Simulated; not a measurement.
# Zr3Cd2, a composed functional: a self-consistent calculation at fixed positions

Program: an electronic-structure code (development build), plane waves with its own PAW datasets. The cell is disordered. It was generated, and needn't be a real material.

## Input

Lengths are in Å, energies in eV and positions fractional. Keys for the starting density, mixing and convergence are left out.

```yaml
crystal:
  lattice:
    - [6.924908, 0.150843, -0.003172]
    - [1.130868, 7.123091, 0.011875]
    - [1.133705, -0.727543, 6.27775]
  atoms:
    - { symbol: Zr, position: [0.019705, 0.403636, 0.673236] }
    - { symbol: Cd, position: [0.310761, 0.554541, 0.136513] }
    - { symbol: Zr, position: [0.912448, 0.940079, 0.970743] }
    - { symbol: Cd, position: [0.584656, 0.250936, 0.455008] }
    - { symbol: Zr, position: [0.494823, 0.782909, 0.630677] }
kpoints:
  mp_grid: { grid: [3, 3, 3], shift: [0.0, 0.0, 0.5] }
magnetization:
  spin_polarized: false
scf:
  occupations: { method: cold, width: 0.2944 }
  lower_state_search: "off"
hamiltonian:
  pseudopotentials: { kind: paw }
  xc: { exchange: { rpw86: 0.69, pbe: 0.31 }, correlation: pbesol }
basis:
  ecutwfc: 420
```

## Result

- Free energy: -29235.7892 eV per cell, -5847.1578 eV per atom (its zero depends on the PAW datasets)
- Energy extrapolated to zero smearing: -29235.7133 eV per cell
- Valence electrons: 76
- k-points at the start of the run: 14
- Spin: not polarised

Electrons near each atom are the smooth valence density's integral over a sphere (radii in Å: Zr 1.40, Cd 1.40). The spheres may overlap, only waves up to 11 Å⁻¹ are summed, and the values aren't ionic charges.

| Atom | Electrons |
|---|---|
| Zr 1 | 9.62 |
| Cd 2 | 18.54 |
| Zr 3 | 9.63 |
| Cd 4 | 18.55 |
| Zr 5 | 9.62 |

Long-wave Fourier components of the smooth valence density, as its integral over the cell times exp(-iG·r), in electrons:

| h k l | d, Å | Re | Im |
|---|---|---|---|
| 0 1 0 | 7.048 | -14.3 | -4.26 |
| 1 0 0 | 6.689 | -14.0 | -3.98 |
| 0 0 1 | 6.280 | -7.09 | -0.90 |
| 1 1 0 | 5.411 | 16.3 | 22.1 |
| 1 0 1 | 5.092 | 10.1 | -1.80 |
| 0 1 -1 | 4.988 | 2.71 | 11.1 |
| 0 1 1 | 4.437 | -3.38 | 27.4 |
| 1 -1 0 | 4.436 | -7.57 | 16.9 |
| 1 1 1 | 4.238 | 28.6 | -8.95 |
| 1 0 -1 | 4.194 | 26.4 | -23.8 |
| 1 -1 1 | 4.025 | 17.2 | 14.2 |
| 1 1 -1 | 3.973 | -12.6 | 23.3 |
| 0 2 0 | 3.524 | -2.19 | 4.38 |
| 1 2 0 | 3.405 | 10.5 | -4.84 |

This state isn't known to be the ground state.
